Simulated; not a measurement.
# LaC4O4F2, a composed functional: a self-consistent calculation at fixed positions

Program: an electronic-structure code (development build), plane waves with its own PAW datasets. The system is an isolated atom, molecule or cluster in a periodic box.

## Input

Lengths are in Å, energies in eV and positions fractional. Keys for the starting density, mixing and convergence are left out.

```yaml
crystal:
  lattice:
    - [13.674162, 0.0, 0.0]
    - [0.0, 14.328943, 0.0]
    - [0.0, 0.0, 14.171319]
  atoms:
    - { symbol: La, position: [0.499106061, 0.505729257, 0.501680296] }
    - { symbol: C, position: [0.616405966, 0.653780896, 0.577084516] }
    - { symbol: O, position: [0.664694441, 0.708164354, 0.601382163] }
    - { symbol: C, position: [0.365766736, 0.523907877, 0.637391468] }
    - { symbol: O, position: [0.305810059, 0.53730061, 0.704918349] }
    - { symbol: C, position: [0.389677828, 0.349934468, 0.424715058] }
    - { symbol: O, position: [0.33726607, 0.291835646, 0.393638325] }
    - { symbol: C, position: [0.642517206, 0.478867037, 0.349324383] }
    - { symbol: O, position: [0.694189941, 0.459066663, 0.295081651] }
    - { symbol: F, position: [0.603644229, 0.374247604, 0.604350901] }
    - { symbol: F, position: [0.399136754, 0.619889224, 0.381829429] }
kpoints:
  mp_grid: { grid: [1, 1, 1], shift: [0, 0, 0] }
magnetization:
  spin_polarized: false
scf:
  occupations: { method: cold, width: 0.0275 }
hamiltonian:
  pseudopotentials: { kind: paw }
  xc: { preset: r2scan0, exx: 0.308 }
basis:
  ecutwfc: 500
```

## Result

- Free energy: -11152.8579 eV per cell, -1013.8962 eV per atom (its zero depends on the PAW datasets)
- Valence electrons: 65
- k-points at the start of the run: 1
- Spin: not polarised

Electrons near each atom are the smooth valence density's integral over a sphere (radii in Å: La 1.40, C 1.06, O 0.95, F 0.96). The spheres may overlap, only waves up to 11 Å⁻¹ are summed, and the values aren't ionic charges.

| Atom | Electrons |
|---|---|
| La 1 | 7.92 |
| C 2 | 5.07 |
| O 3 | 6.12 |
| C 4 | 4.08 |
| O 5 | 5.76 |
| C 6 | 4.46 |
| O 7 | 5.91 |
| C 8 | 5.04 |
| O 9 | 6.11 |
| F 10 | 6.66 |
| F 11 | 6.66 |

Long-wave Fourier components of the smooth valence density, as its integral over the cell times exp(-iG·r), in electrons:

| h k l | d, Å | Re | Im |
|---|---|---|---|
| 0 1 0 | 14.329 | -46.9 | 0.11 |
| 0 0 1 | 14.171 | -45.2 | -0.56 |
| 1 0 0 | 13.674 | -42.3 | 0.14 |
| 0 1 1 | 10.076 | 24.6 | 0.41 |
| 0 1 -1 | 10.076 | 37.6 | -0.49 |
| 1 1 0 | 9.893 | 27.1 | -0.04 |
| 1 -1 0 | 9.893 | 34.8 | 0.25 |
| 1 0 1 | 9.840 | 32.9 | 0.12 |
| 1 0 -1 | 9.840 | 30.9 | -0.72 |
| 1 1 1 | 8.112 | -23.8 | -0.45 |
| 1 1 -1 | 8.112 | -12.1 | 0.43 |
| 1 -1 1 | 8.112 | -37.3 | -0.23 |
| 1 -1 -1 | 8.112 | -18.8 | 0.16 |
| 0 2 0 | 7.165 | 13.4 | -0.46 |

This state isn't known to be the ground state.
